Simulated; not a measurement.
# Re2Cl5, PBE: a self-consistent calculation at fixed positions

Program: an electronic-structure code (development build), plane waves with its own PAW datasets. The cell is a crystal's, with a point defect. It was generated, and needn't be a real material.

## Input

Lengths are in Å, energies in eV and positions fractional. Keys for the starting density, mixing and convergence are left out.

```yaml
crystal:
  lattice:
    - [3.119396, 5.335984, 0.016947]
    - [-3.143401, 5.349843, 0.025339]
    - [-3.143467, 1.811369, 6.022333]
  atoms:
    - { symbol: Re, position: [0.337275, 0.353212, 0.012029] }
    - { symbol: Re, position: [0.73452, 0.622704, 0.030612] }
    - { symbol: Cl, position: [0.068558, 0.245772, 0.16856] }
    - { symbol: Cl, position: [0.762883, 0.840917, 0.292765] }
    - { symbol: Cl, position: [0.432426, 0.464638, 0.29073] }
    - { symbol: Cl, position: [0.916076, 0.82305, 0.786643] }
    - { symbol: Cl, position: [0.286824, 0.197767, 0.754173] }
kpoints:
  mp_grid: { grid: [4, 4, 3], shift: [0.0, 0.0, 0.0] }
magnetization:
  spin_polarized: false
scf:
  occupations: { method: fermi_dirac }
  lower_state_search: "off"
hamiltonian:
  pseudopotentials: { kind: paw }
  xc: pbe
basis:
  ecutwfc: 420
```

## Result

- Free energy: -27130.6013 eV per cell, -3875.8002 eV per atom (its zero depends on the PAW datasets)
- Energy extrapolated to zero smearing: -27130.4494 eV per cell
- Valence electrons: 65
- k-points at the start of the run: 26
- Spin: not polarised

Electrons near each atom are the smooth valence density's integral over a sphere (radii in Å: Re 1.40, Cl 1.28). The spheres may overlap, only waves up to 11 Å⁻¹ are summed, and the values aren't ionic charges.

| Atom | Electrons |
|---|---|
| Re 1 | 13.45 |
| Re 2 | 13.79 |
| Cl 3 | 6.84 |
| Cl 4 | 6.10 |
| Cl 5 | 6.15 |
| Cl 6 | 6.29 |
| Cl 7 | 6.17 |

Long-wave Fourier components of the smooth valence density, as its integral over the cell times exp(-iG·r), in electrons:

| h k l | d, Å | Re | Im |
|---|---|---|---|
| 0 0 1 | 6.011 | 26.2 | -8.25 |
| 0 1 1 | 5.194 | -14.4 | 4.62 |
| 1 0 0 | 5.169 | -3.48 | 0.04 |
| 1 1 0 | 5.112 | -19.7 | 8.38 |
| 0 1 0 | 4.628 | -13.1 | -3.33 |
| 1 0 -1 | 4.625 | -7.51 | -4.00 |
| 1 1 1 | 4.612 | -15.5 | -3.14 |
| 0 1 2 | 3.475 | -18.3 | 2.64 |
| 1 0 1 | 3.462 | 1.98 | 3.14 |
| 1 1 -1 | 3.432 | -7.30 | 0.94 |
| 1 -1 -1 | 3.131 | 6.50 | -0.45 |
| 1 2 1 | 3.102 | 8.12 | 2.45 |
| 2 1 0 | 3.090 | 7.01 | -7.70 |
| 0 0 2 | 3.006 | 1.36 | -2.17 |

This state isn't known to be the ground state.
